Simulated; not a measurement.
# Ce3SnBr3, PBEsol: a self-consistent calculation at fixed positions

Program: an electronic-structure code (development build), plane waves with its own PAW datasets. The cell is a known structure type with other elements put in, at an estimated volume. It was generated, and needn't be a real material.

## Input

Lengths are in Å, energies in eV and positions fractional. Keys for the starting density, mixing and convergence are left out.

```yaml
crystal:
  lattice:
    - [6.13504, 0.0, 0.0]
    - [0.0, 6.13504, 0.0]
    - [0.0, 0.0, 6.13504]
  atoms:
    - { symbol: Ce, position: [0.5, 0.5, 0.0] }
    - { symbol: Ce, position: [0.0, 0.5, 0.5] }
    - { symbol: Ce, position: [0.5, 0.0, 0.5] }
    - { symbol: Sn, position: [0.5, 0.5, 0.5] }
    - { symbol: Br, position: [0.5, 0.0, 0.0] }
    - { symbol: Br, position: [0.0, 0.5, 0.0] }
    - { symbol: Br, position: [0.0, 0.0, 0.5] }
kpoints:
  mp_grid: { grid: [3, 3, 3], shift: [0.5, 0.5, 0.5] }
magnetization:
  spin_polarized: false
scf:
  occupations: { method: fermi_dirac }
  lower_state_search: "off"
hamiltonian:
  pseudopotentials: { kind: paw }
  xc: pbesol
basis:
  ecutwfc: 420
```

## Result

- Free energy: -33622.0207 eV per cell, -4803.1458 eV per atom (its zero depends on the PAW datasets)
- Energy extrapolated to zero smearing: -33621.5853 eV per cell
- Valence electrons: 71
- k-points at the start of the run: 4
- Spin: not polarised

Electrons near each atom are the smooth valence density's integral over a sphere (radii in Å: Ce 1.40, Sn 1.40, Br 1.40). The spheres may overlap, only waves up to 11 Å⁻¹ are summed, and the values aren't ionic charges.

| Atom | Electrons |
|---|---|
| Ce 1 | 9.33 |
| Ce 2 | 9.33 |
| Ce 3 | 9.33 |
| Sn 4 | 12.54 |
| Br 5 | 6.11 |
| Br 6 | 6.11 |
| Br 7 | 6.11 |

Long-wave Fourier components of the smooth valence density, as its integral over the cell times exp(-iG·r), in electrons:

| h k l | d, Å | Re | Im |
|---|---|---|---|
| 0 0 1 | 6.135 | -15.8 | 0.00 |
| 0 1 0 | 6.135 | -15.8 | 0.00 |
| 1 0 0 | 6.135 | -15.8 | 0.00 |
| 0 1 1 | 4.338 | -1.04 | 0.00 |
| 0 1 -1 | 4.338 | -1.04 | 0.00 |
| 1 0 1 | 4.338 | -1.04 | 0.00 |
| 1 0 -1 | 4.338 | -1.04 | 0.00 |
| 1 1 0 | 4.338 | -1.04 | 0.00 |
| 1 -1 0 | 4.338 | -1.04 | 0.00 |
| 1 1 1 | 3.542 | -2.89 | 0.00 |
| 1 1 -1 | 3.542 | -2.89 | 0.00 |
| 1 -1 1 | 3.542 | -2.89 | 0.00 |
| 1 -1 -1 | 3.542 | -2.89 | 0.00 |
| 0 0 2 | 3.067 | 31.4 | 0.00 |

This state isn't known to be the ground state.
